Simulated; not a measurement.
# CaAuBi, a composed functional: a self-consistent calculation at fixed positions

Program: an electronic-structure code (development build), plane waves with its own PAW datasets. The cell is strained, with displaced atoms. It was generated, and needn't be a real material.

## Input

Lengths are in Å, energies in eV and positions fractional. Keys for the starting density, mixing and convergence are left out.

```yaml
crystal:
  lattice:
    - [-0.076999, 3.331949, 3.407995]
    - [3.499327, -0.094684, 3.42568]
    - [3.423787, 3.274095, -0.019145]
  atoms:
    - { symbol: Ca, position: [0.034449, 0.993906, 0.951003] }
    - { symbol: Au, position: [0.200512, 0.229287, 0.316638] }
    - { symbol: Bi, position: [0.488366, 0.469172, 0.542335] }
kpoints:
  mp_grid: { grid: [5, 5, 5], shift: [0.5, 0.0, 0.5] }
magnetization:
  spin_polarized: false
scf:
  occupations: { method: fermi_dirac }
  lower_state_search: "off"
hamiltonian:
  pseudopotentials: { kind: paw }
  xc: { exchange: { slater: 0.61, rpbe: 0.39 }, correlation: lda }
basis:
  ecutwfc: 420
```

## Result

- Free energy: -27070.4642 eV per cell, -9023.4881 eV per atom (its zero depends on the PAW datasets)
- Energy extrapolated to zero smearing: -27070.4603 eV per cell
- Valence electrons: 44
- k-points at the start of the run: 63
- Spin: not polarised

Electrons near each atom are the smooth valence density's integral over a sphere (radii in Å: Ca 1.40, Au 1.40, Bi 1.40). The spheres may overlap, only waves up to 11 Å⁻¹ are summed, and the values aren't ionic charges.

| Atom | Electrons |
|---|---|
| Ca 1 | 8.64 |
| Au 2 | 17.98 |
| Bi 3 | 12.96 |

Long-wave Fourier components of the smooth valence density, as the integral over the cell of the density times exp(-iG·r), in electrons:

| h k l | d, Å | Re | Im |
|---|---|---|---|
| 0 1 0 | 4.026 | -1.28 | -16.0 |
| 1 0 0 | 3.997 | 0.94 | -15.9 |
| 0 0 1 | 3.909 | -9.05 | -8.26 |
| 1 1 1 | 3.879 | -3.60 | 15.0 |
| 0 1 1 | 3.497 | 2.44 | 5.26 |
| 1 1 0 | 3.426 | 3.05 | -4.33 |
| 1 0 1 | 3.348 | 2.01 | 0.26 |
| 1 -1 0 | 2.474 | 20.1 | -0.20 |
| 1 0 -1 | 2.449 | 16.7 | 6.03 |
| 1 2 1 | 2.446 | 19.9 | 3.38 |
| 0 1 -1 | 2.408 | 17.5 | 6.26 |
| 2 1 1 | 2.382 | 18.9 | 3.03 |
| 1 1 2 | 2.366 | 17.9 | -3.15 |
| 0 2 1 | 2.125 | 0.11 | 8.49 |

This state isn't known to be the ground state.
